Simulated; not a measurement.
# B2SrCo2, r2SCANh: a self-consistent calculation at fixed positions

Program: an electronic-structure code (development build), plane waves with its own PAW datasets. The cell is a known structure type with other elements put in, then strained and with its atoms displaced. It was generated, and needn't be a real material.

## Input

Lengths are in Å, energies in eV and positions fractional. Keys for the starting density, mixing and convergence are left out.

```yaml
crystal:
  lattice:
    - [-0.035145, 3.62029, -0.004833]
    - [3.673591, -0.035145, -0.026039]
    - [1.854772, 1.799171, -4.835694]
  atoms:
    - { symbol: B, position: [0.371935, 0.373627, 0.251667] }
    - { symbol: B, position: [0.619022, 0.627346, 0.756017] }
    - { symbol: Sr, position: [0.995323, 0.998354, 0.002172] }
    - { symbol: Co, position: [0.750237, 0.254748, 0.505439], spin: 3.0 }
    - { symbol: Co, position: [0.249985, 0.749278, 0.503724], spin: -3.0 }
kpoints:
  mp_grid: { grid: [5, 5, 4], shift: [0, 0, 0] }
magnetization:
  spin_polarized: true
scf:
  occupations: { method: gaussian, width: 0.0253 }
hamiltonian:
  pseudopotentials: { kind: paw }
  xc: r2scanh
basis:
  ecutwfc: 500
```

## Result

- Free energy: -14127.6332 eV per cell, -2825.5266 eV per atom (its zero depends on the PAW datasets)
- Energy extrapolated to zero smearing: -14127.6332 eV per cell
- Valence electrons: 50
- k-points at the start of the run: 51
- Spin: collinear
- Total spin moment of the cell: about 0.0 μB

Electrons near each atom are the smooth valence density's integral over a sphere (radii in Å: B 1.15, Sr 1.40, Co 1.39). The spheres may overlap, only waves up to 11 Å⁻¹ are summed, and the values aren't ionic charges. The spin moments are the program's own, from other spheres that don't overlap.

| Atom | Electrons | Spin moment, μB |
|---|---|---|
| B 1 | 2.71 | 0.02 |
| B 2 | 2.71 | -0.02 |
| Sr 3 | 8.29 | 0.00 |
| Co 4 | 17.00 | 1.56 |
| Co 5 | 17.00 | -1.57 |

Long-wave Fourier components of the smooth valence density, as its integral over the cell times exp(-iG·r), in electrons:

| h k l | d, Å | Re | Im |
|---|---|---|---|
| 0 0 1 | 4.820 | -22.8 | 0.76 |
| 0 1 1 | 3.449 | 3.66 | 0.02 |
| 0 1 0 | 3.416 | 2.66 | 0.07 |
| 1 0 1 | 3.392 | 2.79 | 0.08 |
| 1 0 0 | 3.385 | 2.96 | 0.09 |
| 1 -1 0 | 2.603 | -17.3 | -0.14 |
| 1 1 1 | 2.554 | -17.2 | 1.06 |
| 0 1 2 | 2.436 | 4.04 | -0.08 |
| 0 0 2 | 2.410 | 23.6 | -1.27 |
| 1 0 2 | 2.406 | 4.92 | -0.03 |
| 0 1 -1 | 2.401 | 4.84 | 0.12 |
| 1 0 -1 | 2.400 | 4.73 | 0.22 |
| 1 -1 -1 | 2.299 | 24.5 | 0.98 |
| 1 -1 1 | 2.283 | 24.3 | -0.34 |

This state isn't known to be the ground state.
